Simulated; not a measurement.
# NaCrO2, HSE06: a self-consistent calculation at fixed positions

Program: an electronic-structure code (development build), plane waves with its own PAW datasets. The cell is a known structure type with other elements put in, at an estimated volume. It was generated, and needn't be a real material.

## Input

Lengths are in Å, energies in eV and positions fractional. Keys for the starting density, mixing and convergence are left out.

```yaml
crystal:
  lattice:
    - [1.399911, 2.424716, 0.0]
    - [-1.399911, 2.424716, 0.0]
    - [0.0, -1.616478, 5.167498]
  atoms:
    - { symbol: Na, position: [0.0, 0.0, 0.0], spin: 0.0 }
    - { symbol: Cr, position: [0.5, 0.5, 0.5], spin: 3.0 }
    - { symbol: O, position: [0.228, 0.228, 0.684], spin: 0.0 }
    - { symbol: O, position: [0.772, 0.772, 0.316], spin: 0.0 }
kpoints:
  mp_grid: { grid: [7, 7, 4], shift: [0, 0, 0] }
magnetization:
  spin_polarized: true
scf:
  occupations: { method: methfessel_paxton, width: 0.2768 }
hamiltonian:
  pseudopotentials: { kind: paw }
  xc: hse06
basis:
  ecutwfc: 420
```

## Result

- Free energy: -6000.3555 eV per cell, -1500.0889 eV per atom (its zero depends on the PAW datasets)
- Energy extrapolated to zero smearing: -6000.3555 eV per cell
- Valence electrons: 35
- k-points at the start of the run: 60
- Spin: collinear
- Total spin moment of the cell: about 3.0 μB

Electrons near each atom are the smooth valence density's integral over a sphere (radii in Å: Na 1.40, Cr 1.40, O 0.95). The spheres may overlap, only waves up to 11 Å⁻¹ are summed, and the values aren't ionic charges. The spin moments are the program's own, from other spheres that don't overlap.

| Atom | Electrons | Spin moment, μB |
|---|---|---|
| Na 1 | 8.71 | 0.00 |
| Cr 2 | 15.37 | 2.32 |
| O 3 | 5.96 | 0.05 |
| O 4 | 5.96 | 0.05 |

Long-wave Fourier components of the smooth valence density, as its integral over the cell times exp(-iG·r), in electrons:

| h k l | d, Å | Re | Im |
|---|---|---|---|
| 0 0 1 | 5.168 | -8.47 | 0.00 |
| 0 0 2 | 2.584 | 9.02 | 0.00 |
| 0 1 0 | 2.396 | -0.85 | 0.00 |
| 1 0 0 | 2.396 | -0.85 | 0.00 |
| 1 1 -1 | 2.396 | -0.85 | 0.00 |
| 0 1 -1 | 2.314 | 6.46 | 0.00 |
| 1 0 -1 | 2.314 | 6.46 | 0.00 |
| 1 1 0 | 2.314 | 6.46 | 0.00 |
| 0 1 1 | 2.056 | 17.8 | 0.00 |
| 1 0 1 | 2.056 | 17.8 | 0.00 |
| 1 1 -2 | 2.056 | 17.8 | 0.00 |
| 0 1 -2 | 1.910 | 2.47 | 0.00 |
| 1 0 -2 | 1.910 | 2.47 | 0.00 |
| 1 1 1 | 1.910 | 2.47 | 0.00 |

This state isn't known to be the ground state. A hybrid can settle in a wrong state on a partly filled d or f shell, so these values are doubtful.
